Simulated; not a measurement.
# Mn3Ru3F3, PBE: a self-consistent calculation at fixed positions

Program: an electronic-structure code (development build), plane waves with its own PAW datasets. The cell is a known structure type with other elements put in, at an estimated volume. It was generated, and needn't be a real material.

## Input

Lengths are in Å, energies in eV and positions fractional. Keys for the starting density, mixing and convergence are left out.

```yaml
crystal:
  lattice:
    - [5.955496, 0.0, 0.0]
    - [-2.977748, 5.157612, 0.0]
    - [0.0, 0.0, 3.303378]
  atoms:
    - { symbol: Mn, position: [0.594, 0.0, 0.5] }
    - { symbol: Mn, position: [0.406, 0.406, 0.5] }
    - { symbol: Mn, position: [0.0, 0.594, 0.5] }
    - { symbol: Ru, position: [0.257, 0.0, 0.0] }
    - { symbol: Ru, position: [0.743, 0.743, 0.0] }
    - { symbol: Ru, position: [0.0, 0.257, 0.0] }
    - { symbol: F, position: [0.0, 0.0, 0.5] }
    - { symbol: F, position: [0.3333, 0.6667, 0.0] }
    - { symbol: F, position: [0.6667, 0.3333, 0.0] }
kpoints:
  mp_grid: { grid: [4, 4, 5], shift: [0.0, 0.0, 0.5] }
magnetization:
  spin_polarized: false
scf:
  occupations: { method: fermi_dirac }
  lower_state_search: "off"
hamiltonian:
  pseudopotentials: { kind: paw }
  xc: pbe
basis:
  ecutwfc: 420
```

## Result

- Free energy: -31742.9505 eV per cell, -3526.9945 eV per atom (its zero depends on the PAW datasets)
- Energy extrapolated to zero smearing: -31742.6641 eV per cell
- Valence electrons: 114
- k-points at the start of the run: 21
- Spin: not polarised

Electrons near each atom are the smooth valence density's integral over a sphere (radii in Å: Mn 1.40, Ru 1.40, F 0.96). The spheres may overlap, only waves up to 11 Å⁻¹ are summed, and the values aren't ionic charges.

| Atom | Electrons |
|---|---|
| Mn 1 | 14.46 |
| Mn 2 | 14.46 |
| Mn 3 | 14.46 |
| Ru 4 | 15.28 |
| Ru 5 | 15.28 |
| Ru 6 | 15.28 |
| F 7 | 6.79 |
| F 8 | 6.71 |
| F 9 | 6.71 |

Long-wave Fourier components of the smooth valence density, as its integral over the cell times exp(-iG·r), in electrons:

| h k l | d, Å | Re | Im |
|---|---|---|---|
| 0 1 0 | 5.158 | 3.49 | 0.00 |
| 1 0 0 | 5.158 | 3.49 | 0.00 |
| 1 -1 0 | 5.158 | 3.48 | 0.00 |
| 0 0 1 | 3.303 | 3.96 | 0.00 |
| 1 1 0 | 2.978 | -7.81 | 1.09 |
| 1 -2 0 | 2.978 | -7.81 | 1.09 |
| 2 -1 0 | 2.978 | -7.81 | -1.09 |
| 0 1 1 | 2.782 | 4.55 | 0.00 |
| 0 1 -1 | 2.782 | 4.55 | 0.00 |
| 1 0 1 | 2.782 | 4.55 | 0.00 |
| 1 0 -1 | 2.782 | 4.55 | 0.00 |
| 1 -1 1 | 2.782 | 4.55 | 0.00 |
| 1 -1 -1 | 2.782 | 4.55 | 0.00 |
| 0 2 0 | 2.579 | 8.31 | 0.00 |

This state isn't known to be the ground state.
